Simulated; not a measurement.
# C2HgN2Se2, r2SCAN: a self-consistent calculation at fixed positions

Program: an electronic-structure code (development build), plane waves with its own PAW datasets. The cell is a known structure type with other elements put in, at an estimated volume. It was generated, and needn't be a real material.

## Input

Lengths are in Å, energies in eV and positions fractional. Keys for the starting density, mixing and convergence are left out.

```yaml
crystal:
  lattice:
    - [0.0, 4.182061, 0.0]
    - [5.627469, -2.09103, 0.0]
    - [0.61269, 0.0, -6.629736]
  atoms:
    - { symbol: C, position: [0.2597, 0.5194, 0.7739] }
    - { symbol: C, position: [0.7403, 0.4806, 0.2261] }
    - { symbol: Hg, position: [0.0, 0.0, 0.0] }
    - { symbol: "N", position: [0.358, 0.716, 0.8362] }
    - { symbol: "N", position: [0.642, 0.284, 0.1638] }
    - { symbol: Se, position: [0.1269, 0.2538, 0.6778] }
    - { symbol: Se, position: [0.8731, 0.7462, 0.3222] }
kpoints:
  mp_grid: { grid: [5, 3, 3], shift: [0.5, 0.5, 0.0] }
magnetization:
  spin_polarized: false
scf:
  occupations: { method: fermi_dirac }
  lower_state_search: "off"
hamiltonian:
  pseudopotentials: { kind: paw }
  xc: r2scan
basis:
  ecutwfc: 500
```

## Result

- Free energy: -26053.6825 eV per cell, -3721.9546 eV per atom (its zero depends on the PAW datasets)
- Energy extrapolated to zero smearing: -26053.6825 eV per cell
- Valence electrons: 70
- k-points at the start of the run: 23
- Spin: not polarised

Electrons near each atom are the smooth valence density's integral over a sphere (radii in Å: C 1.06, Hg 1.40, N 1.02, Se 1.40). The spheres may overlap, only waves up to 11 Å⁻¹ are summed, and the values aren't ionic charges.

| Atom | Electrons |
|---|---|
| C 1 | 4.75 |
| C 2 | 4.75 |
| Hg 3 | 18.55 |
| N 4 | 5.16 |
| N 5 | 5.16 |
| Se 6 | 15.55 |
| Se 7 | 15.55 |

Long-wave Fourier components of the smooth valence density, as the integral over the cell of the density times exp(-iG·r), in electrons:

| h k l | d, Å | Re | Im |
|---|---|---|---|
| 0 0 1 | 6.630 | 11.0 | 0.00 |
| 0 1 0 | 5.604 | 7.98 | 0.00 |
| 0 1 1 | 4.488 | 30.2 | 0.00 |
| 0 1 -1 | 4.098 | -1.65 | 0.00 |
| 1 0 0 | 3.918 | 26.8 | 0.00 |
| 1 -1 0 | 3.918 | 26.8 | 0.00 |
| 1 -1 -1 | 3.422 | 29.1 | 0.00 |
| 1 0 1 | 3.422 | 29.1 | 0.00 |
| 1 0 -1 | 3.327 | -20.4 | 0.00 |
| 1 -1 1 | 3.327 | -20.4 | 0.00 |
| 0 0 2 | 3.315 | -8.87 | 0.00 |
| 0 1 2 | 2.976 | -5.49 | 0.00 |
| 0 2 0 | 2.802 | -11.0 | 0.00 |
| 1 -2 0 | 2.786 | 2.93 | 0.00 |

This state isn't known to be the ground state.
